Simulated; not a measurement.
# Ba2CuBrO2, r2SCAN: a self-consistent calculation at fixed positions

Program: an electronic-structure code (development build), plane waves with its own PAW datasets. The cell is strained, with displaced atoms. It was generated, and needn't be a real material.

## Input

Lengths are in Å, energies in eV and positions fractional. Keys for the starting density, mixing and convergence are left out.

```yaml
crystal:
  lattice:
    - [4.273094, 1.2e-05, 0.00233]
    - [-2.136536, 3.705093, -3.5e-05]
    - [-2.131207, 1.238016, 9.798354]
  atoms:
    - { symbol: Ba, position: [0.712124, 0.285495, 0.233984] }
    - { symbol: Ba, position: [0.2766, 0.790977, 0.746935] }
    - { symbol: Cu, position: [0.501681, 0.492325, 0.504469] }
    - { symbol: Br, position: [0.990667, 0.002977, 0.001466] }
    - { symbol: O, position: [0.45027, 0.55821, 0.320115] }
    - { symbol: O, position: [0.575988, 0.430315, 0.683903] }
kpoints:
  mp_grid: { grid: [5, 5, 2], shift: [0.0, 0.5, 0.0] }
magnetization:
  spin_polarized: false
scf:
  occupations: { method: gaussian, width: 0.0775 }
  lower_state_search: "off"
hamiltonian:
  pseudopotentials: { kind: paw }
  xc: r2scan
basis:
  ecutwfc: 500
```

## Result

- Free energy: -22498.2679 eV per cell, -3749.7113 eV per atom (its zero depends on the PAW datasets)
- Energy extrapolated to zero smearing: -22498.2679 eV per cell
- Valence electrons: 58
- k-points at the start of the run: 26
- Spin: not polarised

Electrons near each atom are the smooth valence density's integral over a sphere (radii in Å: Ba 1.40, Cu 1.40, Br 1.40, O 0.95). The spheres may overlap, only waves up to 11 Å⁻¹ are summed, and the values aren't ionic charges.

| Atom | Electrons |
|---|---|
| Ba 1 | 7.42 |
| Ba 2 | 7.41 |
| Cu 3 | 19.31 |
| Br 4 | 6.17 |
| O 5 | 5.69 |
| O 6 | 5.74 |

Long-wave Fourier components of the smooth valence density, as its integral over the cell times exp(-iG·r), in electrons:

| h k l | d, Å | Re | Im |
|---|---|---|---|
| 0 0 1 | 9.799 | -16.2 | 0.56 |
| 0 0 2 | 4.900 | 2.17 | -2.36 |
| 0 1 0 | 3.676 | -21.1 | -1.22 |
| 1 0 0 | 3.673 | -23.1 | 1.11 |
| 1 -1 -1 | 3.672 | -20.1 | 2.15 |
| 0 1 1 | 3.593 | 17.9 | 1.99 |
| 1 -1 0 | 3.590 | 17.8 | -3.89 |
| 1 0 -1 | 3.589 | 17.8 | 0.26 |
| 1 0 1 | 3.308 | 26.7 | 0.30 |
| 0 1 -1 | 3.308 | 26.5 | -1.23 |
| 1 -1 -2 | 3.305 | 27.3 | 1.43 |
| 0 0 3 | 3.266 | -3.38 | 0.63 |
| 0 1 2 | 3.135 | -9.45 | 0.12 |
| 1 -1 1 | 3.134 | -9.78 | 0.49 |

This state isn't known to be the ground state.
